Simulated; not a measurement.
# K2Ag2F8, PBE: a self-consistent calculation at fixed positions

Program: an electronic-structure code (development build), plane waves with its own PAW datasets. The cell is a known structure type with other elements put in, at an estimated volume. It was generated, and needn't be a real material.

## Input

Lengths are in Å, energies in eV and positions fractional. Keys for the starting density, mixing and convergence are left out.

```yaml
crystal:
  lattice:
    - [5.157182, 0.0, 0.0]
    - [0.0, 5.157182, 0.0]
    - [0.0, 0.0, 6.29654]
  atoms:
    - { symbol: K, position: [0.0, 0.5, 0.5] }
    - { symbol: K, position: [0.5, 0.0, 0.5] }
    - { symbol: Ag, position: [0.0, 0.0, 0.0] }
    - { symbol: Ag, position: [0.5, 0.5, 0.0] }
    - { symbol: F, position: [0.0, 0.0, 0.283] }
    - { symbol: F, position: [0.5, 0.5, 0.717] }
    - { symbol: F, position: [0.0, 0.0, 0.717] }
    - { symbol: F, position: [0.5, 0.5, 0.283] }
    - { symbol: F, position: [0.2984, 0.7984, 0.0] }
    - { symbol: F, position: [0.2016, 0.2984, 0.0] }
    - { symbol: F, position: [0.7016, 0.2016, 0.0] }
    - { symbol: F, position: [0.7984, 0.7016, 0.0] }
kpoints:
  mp_grid: { grid: [4, 4, 3], shift: [0.0, 0.0, 0.5] }
magnetization:
  spin_polarized: false
scf:
  occupations: { method: gaussian, width: 0.1193 }
  lower_state_search: "off"
hamiltonian:
  pseudopotentials: { kind: paw }
  xc: pbe
basis:
  ecutwfc: 420
```

## Result

- Free energy: -24714.5592 eV per cell, -2059.5466 eV per atom (its zero depends on the PAW datasets)
- Energy extrapolated to zero smearing: -24714.5458 eV per cell
- Valence electrons: 112
- k-points at the start of the run: 12
- Spin: not polarised

Electrons near each atom are the smooth valence density's integral over a sphere (radii in Å: K 1.40, Ag 1.40, F 0.96). The spheres may overlap, only waves up to 11 Å⁻¹ are summed, and the values aren't ionic charges.

| Atom | Electrons |
|---|---|
| K 1 | 7.80 |
| K 2 | 7.80 |
| Ag 3 | 20.23 |
| Ag 4 | 20.23 |
| F 5 | 6.81 |
| F 6 | 6.81 |
| F 7 | 6.81 |
| F 8 | 6.81 |
| F 9 | 6.87 |
| F 10 | 6.87 |
| F 11 | 6.87 |
| F 12 | 6.87 |

Long-wave Fourier components of the smooth valence density, as its integral over the cell times exp(-iG·r), in electrons:

| h k l | d, Å | Re | Im |
|---|---|---|---|
| 0 0 1 | 6.296 | 39.9 | 0.00 |
| 1 1 0 | 3.647 | 38.0 | 0.00 |
| 1 -1 0 | 3.647 | 38.0 | 0.00 |
| 1 1 1 | 3.156 | 29.5 | 0.00 |
| 1 1 -1 | 3.156 | 29.5 | 0.00 |
| 1 -1 1 | 3.156 | 29.5 | 0.00 |
| 1 -1 -1 | 3.156 | 29.5 | 0.00 |
| 0 0 2 | 3.148 | 38.0 | 0.00 |
| 0 2 0 | 2.579 | 34.3 | 0.00 |
| 2 0 0 | 2.579 | 34.3 | 0.00 |
| 0 2 1 | 2.386 | -6.73 | 0.00 |
| 0 2 -1 | 2.386 | -6.73 | 0.00 |
| 2 0 1 | 2.386 | -6.73 | 0.00 |
| 2 0 -1 | 2.386 | -6.73 | 0.00 |

This state isn't known to be the ground state.
